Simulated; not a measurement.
# O2Gd2Br2, PBEsol +U: a self-consistent calculation at fixed positions

Program: an electronic-structure code (development build), plane waves with its own PAW datasets. The cell is a known structure type with other elements put in, at an estimated volume. It was generated, and needn't be a real material.

## Input

Lengths are in Å, energies in eV and positions fractional. Keys for the starting density, mixing and convergence are left out.

```yaml
crystal:
  lattice:
    - [4.1604, 0.0, 0.0]
    - [0.0, 4.1604, 0.0]
    - [0.0, 0.0, 7.394489]
  atoms:
    - { symbol: O, position: [0.0, 0.0, 0.0], spin: 0.0 }
    - { symbol: O, position: [0.5, 0.5, 0.0], spin: 0.0 }
    - { symbol: Gd, position: [0.5, 0.0, 0.1622], spin: 7.0 }
    - { symbol: Gd, position: [0.0, 0.5, 0.8378], spin: -7.0 }
    - { symbol: Br, position: [0.5, 0.0, 0.6349], spin: 0.0 }
    - { symbol: Br, position: [0.0, 0.5, 0.3651], spin: 0.0 }
kpoints:
  mp_grid: { grid: [4, 4, 3], shift: [0.5, 0.5, 0.0] }
magnetization:
  spin_polarized: true
scf:
  occupations: { method: gaussian, width: 0.2944 }
hamiltonian:
  pseudopotentials: { kind: paw }
  xc: pbesol
  hubbard:
    projectors: atomic
    sites: [{ species: Gd, l: f, u_eff: 4.95 }]
    double_counting: amf
basis:
  ecutwfc: 420
```

## Result

- Free energy: -25066.8301 eV per cell, -4177.8050 eV per atom (its zero depends on the PAW datasets)
- Energy extrapolated to zero smearing: -25066.8301 eV per cell
- Valence electrons: 62
- k-points at the start of the run: 24 (the crystal's symmetry wasn't imposed)
- Spin: collinear
- Total spin moment of the cell: about 0.0 μB

Electrons near each atom are the smooth valence density's integral over a sphere (radii in Å: O 0.95, Gd 1.40, Br 1.40). The spheres may overlap, only waves up to 11 Å⁻¹ are summed, and the values aren't ionic charges. The spin moments are the program's own, from other spheres that don't overlap.

| Atom | Electrons | Spin moment, μB |
|---|---|---|
| O 1 | 5.62 | 0.00 |
| O 2 | 5.62 | 0.00 |
| Gd 3 | 15.56 | 0.97 |
| Gd 4 | 15.56 | -0.97 |
| Br 5 | 6.07 | 0.00 |
| Br 6 | 6.07 | 0.00 |

Long-wave Fourier components of the smooth valence density, as its integral over the cell times exp(-iG·r), in electrons:

| h k l | d, Å | Re | Im |
|---|---|---|---|
| 0 0 1 | 7.394 | 20.3 | 0.00 |
| 0 0 2 | 3.697 | -1.62 | 0.00 |
| 0 1 1 | 3.626 | 0.00 | -14.5 |
| 0 1 -1 | 3.626 | 0.00 | 14.5 |
| 1 0 1 | 3.626 | 0.00 | 14.5 |
| 1 0 -1 | 3.626 | 0.00 | -14.5 |
| 1 1 0 | 2.942 | -16.9 | 0.00 |
| 1 -1 0 | 2.942 | -16.9 | 0.00 |
| 0 1 2 | 2.764 | 0.00 | -22.1 |
| 0 1 -2 | 2.764 | 0.00 | 22.1 |
| 1 0 2 | 2.764 | 0.00 | 22.1 |
| 1 0 -2 | 2.764 | 0.00 | -22.1 |
| 1 1 1 | 2.733 | 1.60 | 0.00 |
| 1 1 -1 | 2.733 | 1.60 | 0.00 |

This state isn't known to be the ground state.
